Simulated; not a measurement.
# MnNbF6, PBE +U: a self-consistent calculation at fixed positions

Program: an electronic-structure code (development build), plane waves with its own PAW datasets. The cell matches entry 1507759 of the Crystallography Open Database, at 0.961 times its volume per atom.

## Input

Lengths are in Å, energies in eV and positions fractional. Keys for the starting density, mixing and convergence are left out.

```yaml
crystal:
  lattice:
    - [2.65719501, 1.5341366, 4.73673507]
    - [-2.65719501, 1.5341366, 4.73673507]
    - [0.0, -3.06826333, 4.73673507]
  atoms:
    - { symbol: Mn, position: [0.5, 0.5, 0.5] }
    - { symbol: Nb, position: [0.0, 0.0, 0.0] }
    - { symbol: F, position: [0.3427, 0.1392, 0.7608] }
    - { symbol: F, position: [0.7608, 0.3427, 0.1392] }
    - { symbol: F, position: [0.1392, 0.7608, 0.3427] }
    - { symbol: F, position: [0.6573, 0.8608, 0.2392] }
    - { symbol: F, position: [0.2392, 0.6573, 0.8608] }
    - { symbol: F, position: [0.8608, 0.2392, 0.6573] }
kpoints:
  mp_grid: { grid: [4, 4, 4], shift: [0.0, 0.0, 0.0] }
magnetization:
  spin_polarized: true
scf:
  occupations: { method: fermi_dirac, width: 0.02 }
hamiltonian:
  pseudopotentials: { kind: paw }
  xc: pbe
  hubbard:
    projectors: all-electron-ortho-atomic
    sites:
      - { species: Mn, l: d, u_eff: 4.32 }
      - { species: Nb, l: d, u_eff: 3.85 }
basis:
  ecutwfc: 420
```

## Result

- Free energy: -13302.8302 eV per cell, -1662.8538 eV per atom (its zero depends on the PAW datasets)
- Energy extrapolated to zero smearing: -13302.8302 eV per cell
- Valence electrons: 70
- k-points at the start of the run: 36 (the crystal's symmetry wasn't imposed)
- Spin: collinear
- Total spin moment of the cell: about 4.0 μB

Electrons near each atom are the smooth valence density's integral over a sphere (radii in Å: Mn 1.40, Nb 1.40, F 0.96). The spheres may overlap, only waves up to 11 Å⁻¹ are summed, and the values aren't ionic charges. The spin moments are the program's own, from other spheres that don't overlap.

| Atom | Electrons | Spin moment, μB |
|---|---|---|
| Mn 1 | 14.18 | 4.21 |
| Nb 2 | 12.05 | -0.46 |
| F 3 | 6.79 | 0.00 |
| F 4 | 6.78 | 0.01 |
| F 5 | 6.78 | 0.01 |
| F 6 | 6.79 | 0.00 |
| F 7 | 6.78 | 0.01 |
| F 8 | 6.78 | 0.01 |

Long-wave Fourier components of the smooth valence density, as the integral over the cell of the density times exp(-iG·r), in electrons:

| h k l | d, Å | Re | Im |
|---|---|---|---|
| 1 1 1 | 4.737 | -1.31 | 0.00 |
| 0 0 1 | 4.378 | -1.16 | 0.00 |
| 0 1 0 | 4.378 | -1.21 | 0.00 |
| 1 0 0 | 4.378 | -1.23 | 0.00 |
| 1 1 0 | 3.863 | 27.1 | 0.00 |
| 0 1 1 | 3.863 | 27.2 | 0.00 |
| 1 0 1 | 3.863 | 27.2 | 0.00 |
| 1 2 1 | 2.812 | 9.76 | 0.00 |
| 2 1 1 | 2.812 | 9.72 | 0.00 |
| 1 1 2 | 2.812 | 9.94 | 0.00 |
| 0 1 -1 | 2.657 | 2.04 | 0.00 |
| 1 0 -1 | 2.657 | 2.04 | 0.00 |
| 1 -1 0 | 2.657 | 1.97 | 0.00 |
| 2 2 1 | 2.418 | -4.90 | 0.00 |

This state isn't known to be the ground state.
